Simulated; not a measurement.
# AsSb3B2, a composed functional: a self-consistent calculation at fixed positions

Program: an electronic-structure code (development build), plane waves with its own PAW datasets. The cell is a slab in vacuum. It was generated, and needn't be a real material.

## Input

Lengths are in Å, energies in eV and positions fractional. Keys for the starting density, mixing and convergence are left out.

```yaml
crystal:
  lattice:
    - [11.159315, 0.0, 0.0]
    - [0.065358, 6.135445, 0.0]
    - [0.0, 0.0, 13.471561]
  atoms:
    - { symbol: As, position: [0.079905, 0.908337, 0.017845] }
    - { symbol: Sb, position: [0.579222, 0.929757, 0.022569] }
    - { symbol: Sb, position: [0.806761, 0.666111, 0.075264] }
    - { symbol: Sb, position: [0.802374, 0.173876, 0.080406] }
    - { symbol: B, position: [0.374092, 0.912364, 0.096961] }
    - { symbol: B, position: [0.235023, 0.42693, 0.062088] }
kpoints:
  mp_grid: { grid: [2, 3, 1], shift: [0.0, 0.0, 0.0] }
magnetization:
  spin_polarized: false
scf:
  occupations: { method: fermi_dirac, width: 0.0416 }
  lower_state_search: "off"
hamiltonian:
  pseudopotentials: { kind: paw }
  xc: { exchange: rpw86, correlation: lda }
basis:
  ecutwfc: 420
```

## Result

- Free energy: -25019.4556 eV per cell, -4169.9093 eV per atom (its zero depends on the PAW datasets)
- Energy extrapolated to zero smearing: -25019.4251 eV per cell
- Valence electrons: 66
- k-points at the start of the run: 4
- Spin: not polarised

Electrons near each atom are the smooth valence density's integral over a sphere (radii in Å: As 1.40, Sb 1.40, B 1.15). The spheres may overlap, only waves up to 11 Å⁻¹ are summed, and the values aren't ionic charges.

| Atom | Electrons |
|---|---|
| As 1 | 13.45 |
| Sb 2 | 12.96 |
| Sb 3 | 12.91 |
| Sb 4 | 12.92 |
| B 5 | 2.01 |
| B 6 | 1.84 |

Long-wave Fourier components of the smooth valence density, as its integral over the cell times exp(-iG·r), in electrons:

| h k l | d, Å | Re | Im |
|---|---|---|---|
| 0 0 1 | 13.472 | 59.4 | -20.0 |
| 1 0 0 | 11.159 | 8.09 | 21.9 |
| 1 0 1 | 8.594 | 17.5 | 15.7 |
| 1 0 -1 | 8.594 | -3.09 | 21.8 |
| 0 0 2 | 6.736 | 43.1 | -32.5 |
| 0 1 0 | 6.135 | 22.3 | 12.7 |
| 1 0 2 | 5.767 | 21.7 | 5.59 |
| 1 0 -2 | 5.767 | -11.8 | 15.8 |
| 0 1 1 | 5.584 | 22.7 | 9.20 |
| 0 1 -1 | 5.584 | 19.9 | 15.5 |
| 2 0 0 | 5.579 | -7.69 | -3.96 |
| 1 1 0 | 5.401 | -0.92 | 1.01 |
| 1 -1 0 | 5.352 | -3.28 | -0.71 |
| 2 0 1 | 5.155 | 0.48 | 2.02 |

This state isn't known to be the ground state.
